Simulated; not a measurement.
# Fe2B2Gd, r2SCAN: a self-consistent calculation at fixed positions

Program: an electronic-structure code (development build), plane waves with its own PAW datasets. The cell is strained, with displaced atoms. It was generated, and needn't be a real material.

## Input

Lengths are in Å, energies in eV and positions fractional. Keys for the starting density, mixing and convergence are left out.

```yaml
crystal:
  lattice:
    - [0.028262, 3.557905, -0.025287]
    - [3.630816, 0.028262, -0.047929]
    - [1.893572, 1.826867, -4.710128]
  atoms:
    - { symbol: Fe, position: [0.704932, 0.248954, 0.553035] }
    - { symbol: Fe, position: [0.243627, 0.71653, 0.506821] }
    - { symbol: B, position: [0.323829, 0.299701, 0.311941] }
    - { symbol: B, position: [0.613948, 0.651055, 0.747575] }
    - { symbol: Gd, position: [0.923914, 0.966042, 0.033139] }
kpoints:
  mp_grid: { grid: [5, 5, 4], shift: [0.5, 0.0, 0.0] }
magnetization:
  spin_polarized: true
scf:
  occupations: { method: fermi_dirac }
hamiltonian:
  pseudopotentials: { kind: paw }
  xc: r2scan
basis:
  ecutwfc: 500
```

## Result

- Free energy: -18631.9645 eV per cell, -3726.3929 eV per atom (its zero depends on the PAW datasets)
- Energy extrapolated to zero smearing: -18631.9198 eV per cell
- Valence electrons: 56
- k-points at the start of the run: 51
- Spin: collinear
- Total spin moment of the cell: about -4.6 μB

Electrons near each atom are the smooth valence density's integral over a sphere (radii in Å: Fe 1.40, B 1.15, Gd 1.40). The spheres may overlap, only waves up to 11 Å⁻¹ are summed, and the values aren't ionic charges. The spin moments are the program's own, from other spheres that don't overlap.

| Atom | Electrons | Spin moment, μB |
|---|---|---|
| Fe 1 | 16.47 | 1.46 |
| Fe 2 | 16.50 | 1.39 |
| B 3 | 2.98 | -0.10 |
| B 4 | 2.97 | -0.10 |
| Gd 5 | 15.87 | -7.05 |

Long-wave Fourier components of the smooth valence density, as its integral over the cell times exp(-iG·r), in electrons:

| h k l | d, Å | Re | Im |
|---|---|---|---|
| 0 0 1 | 4.672 | -14.1 | 2.39 |
| 0 1 1 | 3.414 | 14.9 | -0.34 |
| 0 1 0 | 3.353 | 7.26 | 1.93 |
| 1 0 1 | 3.340 | 8.23 | 3.05 |
| 1 0 0 | 3.309 | 5.14 | 4.35 |
| 1 1 1 | 2.560 | -10.6 | 2.81 |
| 1 -1 0 | 2.521 | -9.47 | 1.31 |
| 0 1 2 | 2.396 | 2.17 | 0.03 |
| 1 0 2 | 2.360 | 12.8 | -0.48 |
| 0 0 2 | 2.336 | 22.9 | -9.40 |
| 0 1 -1 | 2.333 | 8.03 | 3.57 |
| 1 0 -1 | 2.327 | 12.3 | 7.33 |
| 1 1 2 | 2.273 | 25.6 | 0.17 |
| 1 -1 -1 | 2.227 | 23.4 | 7.54 |

This state isn't known to be the ground state.
